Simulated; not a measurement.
# EuKS2, PBE with spin-orbit coupling: a self-consistent calculation at fixed positions

Program: an electronic-structure code (development build), plane waves with its own PAW datasets. The cell is a known structure type with other elements put in, at an estimated volume. It was generated, and needn't be a real material.

## Input

Lengths are in Å, energies in eV and positions fractional. Keys for the starting density, mixing and convergence are left out.

```yaml
crystal:
  lattice:
    - [2.137689, 3.702584, 0.0]
    - [-2.137689, 3.702584, 0.0]
    - [0.0, -2.46839, 7.441585]
  atoms:
    - { symbol: Eu, position: [0.5, 0.5, 0.5], spin: 7, spin_axis: [0.85015, -0.20981, 0.48294] }
    - { symbol: K, position: [0.0, 0.0, 0.0] }
    - { symbol: S, position: [0.23618, 0.23618, 0.70854] }
    - { symbol: S, position: [0.76382, 0.76382, 0.29146] }
kpoints:
  mp_grid: { grid: [5, 5, 3], shift: [0.0, 0.0, 0.5] }
magnetization:
  noncollinear: true
  spin_orbit: true
scf:
  occupations: { method: methfessel_paxton, width: 0.0271 }
hamiltonian:
  pseudopotentials: { kind: paw_fr }
  xc: pbe
basis:
  ecutwfc: 420
```

## Result

- Free energy: -12124.1996 eV per cell, -3031.0499 eV per atom (its zero depends on the PAW datasets)
- Energy extrapolated to zero smearing: -12124.1995 eV per cell
- Valence electrons: 38
- k-points at the start of the run: 38
- Spin: spinor wavefunctions
- Total spin moment of the cell: about (0.0, 0.0, 6.0) μB

Electrons near each atom are the smooth valence density's integral over a sphere (radii in Å: Eu 1.40, K 1.40, S 1.32). The spheres may overlap, only waves up to 11 Å⁻¹ are summed, and the values aren't ionic charges. The spin moments are the program's own, under a smooth weight round each atom that overlaps its neighbours', so an atom can show some of a neighbour's spin and they needn't add up to the total.

| Atom | Electrons | Spin moment (x, y, z), μB |
|---|---|---|
| Eu 1 | 14.63 | -0.01, -0.04, 6.04 |
| K 2 | 7.83 | 0.00, 0.00, -0.01 |
| S 3 | 5.28 | 0.00, 0.00, -0.15 |
| S 4 | 5.28 | 0.00, 0.00, -0.15 |

Long-wave Fourier components of the smooth valence density, as its integral over the cell times exp(-iG·r), in electrons:

| h k l | d, Å | Re | Im |
|---|---|---|---|
| 0 0 1 | 7.442 | -9.92 | 0.00 |
| 0 0 2 | 3.721 | 10.9 | 0.00 |
| 0 1 0 | 3.653 | -4.62 | 0.00 |
| 1 0 0 | 3.653 | -4.62 | 0.00 |
| 1 1 -1 | 3.653 | -4.62 | 0.00 |
| 0 1 -1 | 3.514 | 9.92 | 0.00 |
| 1 0 -1 | 3.514 | 9.92 | 0.00 |
| 1 1 0 | 3.514 | 9.92 | 0.00 |
| 0 1 1 | 3.085 | 20.3 | 0.00 |
| 1 0 1 | 3.085 | 20.3 | 0.00 |
| 1 1 -2 | 3.085 | 20.3 | 0.00 |
| 0 1 -2 | 2.850 | -2.34 | 0.00 |
| 1 0 -2 | 2.850 | -2.34 | 0.00 |
| 1 1 1 | 2.850 | -2.34 | 0.00 |

This state isn't known to be the ground state.
